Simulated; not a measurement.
# Ir4Sn4, PBEsol: a self-consistent calculation at fixed positions

Program: an electronic-structure code (development build), plane waves with its own PAW datasets. The cell is a known structure type with other elements put in, at an estimated volume. It was generated, and needn't be a real material.

## Input

Lengths are in Å, energies in eV and positions fractional. Keys for the starting density, mixing and convergence are left out.

```yaml
crystal:
  lattice:
    - [6.469055, 0.0, 0.0]
    - [0.0, 6.090773, 0.0]
    - [0.0, 0.0, 3.93265]
  atoms:
    - { symbol: Ir, position: [0.195, 0.01, 0.25], spin: 1, spin_axis: [-0.12237, 0.98919, 0.08085] }
    - { symbol: Ir, position: [0.805, 0.99, 0.75], spin: 1, spin_axis: [0.58761, -0.05654, -0.80716] }
    - { symbol: Ir, position: [0.695, 0.49, 0.75], spin: 1, spin_axis: [-0.42487, 0.02994, 0.90476] }
    - { symbol: Ir, position: [0.305, 0.51, 0.25], spin: 1, spin_axis: [0.6392, 0.76496, 0.0791] }
    - { symbol: Sn, position: [0.59, 0.195, 0.25] }
    - { symbol: Sn, position: [0.41, 0.805, 0.75] }
    - { symbol: Sn, position: [0.09, 0.305, 0.75] }
    - { symbol: Sn, position: [0.91, 0.695, 0.25] }
kpoints:
  mp_grid: { grid: [3, 3, 5], shift: [0.5, 0.0, 0.5] }
magnetization:
  noncollinear: true
  spin_orbit: false
scf:
  occupations: { method: fermi_dirac }
hamiltonian:
  pseudopotentials: { kind: paw }
  xc: pbesol
basis:
  ecutwfc: 420
```

## Result

- Free energy: -70996.3880 eV per cell, -8874.5485 eV per atom (its zero depends on the PAW datasets)
- Energy extrapolated to zero smearing: -70996.3125 eV per cell
- Valence electrons: 124
- k-points at the start of the run: 27
- Spin: spinor wavefunctions, with every site's spin moment under 0.01 μB

Electrons near each atom are the smooth valence density's integral over a sphere (radii in Å: Ir 1.40, Sn 1.40). The spheres may overlap, only waves up to 11 Å⁻¹ are summed, and the values aren't ionic charges.

| Atom | Electrons |
|---|---|
| Ir 1 | 15.97 |
| Ir 2 | 15.97 |
| Ir 3 | 15.97 |
| Ir 4 | 15.97 |
| Sn 5 | 12.43 |
| Sn 6 | 12.43 |
| Sn 7 | 12.43 |
| Sn 8 | 12.43 |

Long-wave Fourier components of the smooth valence density, as the integral over the cell of the density times exp(-iG·r), in electrons:

| h k l | d, Å | Re | Im |
|---|---|---|---|
| 1 1 0 | 4.434 | 5.72 | 0.00 |
| 1 -1 0 | 4.434 | 5.72 | 0.00 |
| 1 0 1 | 3.360 | -22.4 | 0.00 |
| 1 0 -1 | 3.360 | 22.4 | 0.00 |
| 2 0 0 | 3.235 | -18.2 | 0.00 |
| 0 2 0 | 3.045 | 14.8 | 0.00 |
| 1 1 1 | 2.942 | 24.5 | 0.00 |
| 1 1 -1 | 2.942 | -24.5 | 0.00 |
| 1 -1 1 | 2.942 | -24.5 | 0.00 |
| 1 -1 -1 | 2.942 | 24.5 | 0.00 |
| 2 1 0 | 2.857 | -27.9 | 0.00 |
| 2 -1 0 | 2.857 | 27.9 | 0.00 |
| 1 2 0 | 2.755 | 6.04 | 0.00 |
| 1 -2 0 | 2.755 | -6.04 | 0.00 |

This state isn't known to be the ground state.
